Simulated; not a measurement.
# Ir4Cd12, a composed functional: a self-consistent calculation at fixed positions

Program: an electronic-structure code (development build), plane waves with its own PAW datasets. The cell is a slab in vacuum. It was generated, and needn't be a real material.

## Input

Lengths are in Å, energies in eV and positions fractional. Keys for the starting density, mixing and convergence are left out.

```yaml
crystal:
  lattice:
    - [4.52085, 0.0, 0.0]
    - [-2.566329, -9.319575, 0.0]
    - [0.0, 0.0, 17.719072]
  atoms:
    - { symbol: Ir, position: [0.123476, 0.255163, 0.01715], spin: 1.0 }
    - { symbol: Ir, position: [0.171816, 0.341125, 0.247168], spin: 1.0 }
    - { symbol: Ir, position: [0.889658, 0.799449, 0.068955], spin: 1.0 }
    - { symbol: Ir, position: [0.938381, 0.902113, 0.309255], spin: 1.0 }
    - { symbol: Cd, position: [0.03795, 0.080236, 0.156842] }
    - { symbol: Cd, position: [0.072601, 0.19345, 0.393205] }
    - { symbol: Cd, position: [0.517336, 0.019174, 0.040105] }
    - { symbol: Cd, position: [0.543543, 0.140618, 0.268985] }
    - { symbol: Cd, position: [0.236291, 0.547797, 0.102388] }
    - { symbol: Cd, position: [0.331628, 0.664982, 0.335725] }
    - { symbol: Cd, position: [0.776123, 0.602737, 0.210958] }
    - { symbol: Cd, position: [0.823982, 0.717645, 0.453307] }
    - { symbol: Cd, position: [0.652656, 0.319229, 0.123682] }
    - { symbol: Cd, position: [0.685518, 0.423084, 0.354277] }
    - { symbol: Cd, position: [0.427461, 0.834747, 0.197163] }
    - { symbol: Cd, position: [0.476634, 0.940848, 0.422061] }
kpoints:
  mp_grid: { grid: [4, 2, 1], shift: [0.5, 0.5, 0.0] }
magnetization:
  spin_polarized: true
scf:
  occupations: { method: fermi_dirac, width: 0.0607 }
hamiltonian:
  pseudopotentials: { kind: paw }
  xc: { exchange: { b88: 0.17, pbe: 0.83 }, correlation: pbe }
basis:
  ecutwfc: 420
```

## Result

- Free energy: -146849.4810 eV per cell, -9178.0926 eV per atom (its zero depends on the PAW datasets)
- Energy extrapolated to zero smearing: -146849.4136 eV per cell
- Valence electrons: 308
- k-points at the start of the run: 4
- Spin: collinear, with every site's spin moment under 0.01 μB

Electrons near each atom are the smooth valence density's integral over a sphere (radii in Å: Ir 1.40, Cd 1.40). The spheres may overlap, only waves up to 11 Å⁻¹ are summed, and the values aren't ionic charges.

| Atom | Electrons |
|---|---|
| Ir 1 | 15.52 |
| Ir 2 | 15.64 |
| Ir 3 | 15.49 |
| Ir 4 | 15.60 |
| Cd 5 | 18.69 |
| Cd 6 | 18.60 |
| Cd 7 | 18.58 |
| Cd 8 | 18.69 |
| Cd 9 | 18.59 |
| Cd 10 | 18.64 |
| Cd 11 | 18.64 |
| Cd 12 | 18.61 |
| Cd 13 | 18.65 |
| Cd 14 | 18.64 |
| Cd 15 | 18.64 |
| Cd 16 | 18.63 |

Long-wave Fourier components of the smooth valence density, as its integral over the cell times exp(-iG·r), in electrons:

| h k l | d, Å | Re | Im |
|---|---|---|---|
| 0 0 1 | 17.719 | 20.9 | -205 |
| 0 1 0 | 9.320 | 18.6 | 0.30 |
| 0 0 2 | 8.860 | -20.3 | -5.49 |
| 0 1 1 | 8.248 | 1.82 | -27.1 |
| 0 1 -1 | 8.248 | 2.87 | -20.0 |
| 0 1 2 | 6.421 | 11.4 | 9.19 |
| 0 1 -2 | 6.421 | 22.1 | 0.13 |
| 0 0 3 | 5.906 | 15.4 | -58.4 |
| 0 1 3 | 4.989 | 11.9 | -28.9 |
| 0 1 -3 | 4.989 | -0.19 | -12.9 |
| 0 2 0 | 4.660 | -18.4 | -5.66 |
| 0 2 1 | 4.507 | 4.86 | 7.81 |
| 0 2 -1 | 4.507 | 14.4 | -7.27 |
| 0 0 4 | 4.430 | -19.1 | -4.74 |

This state isn't known to be the ground state.
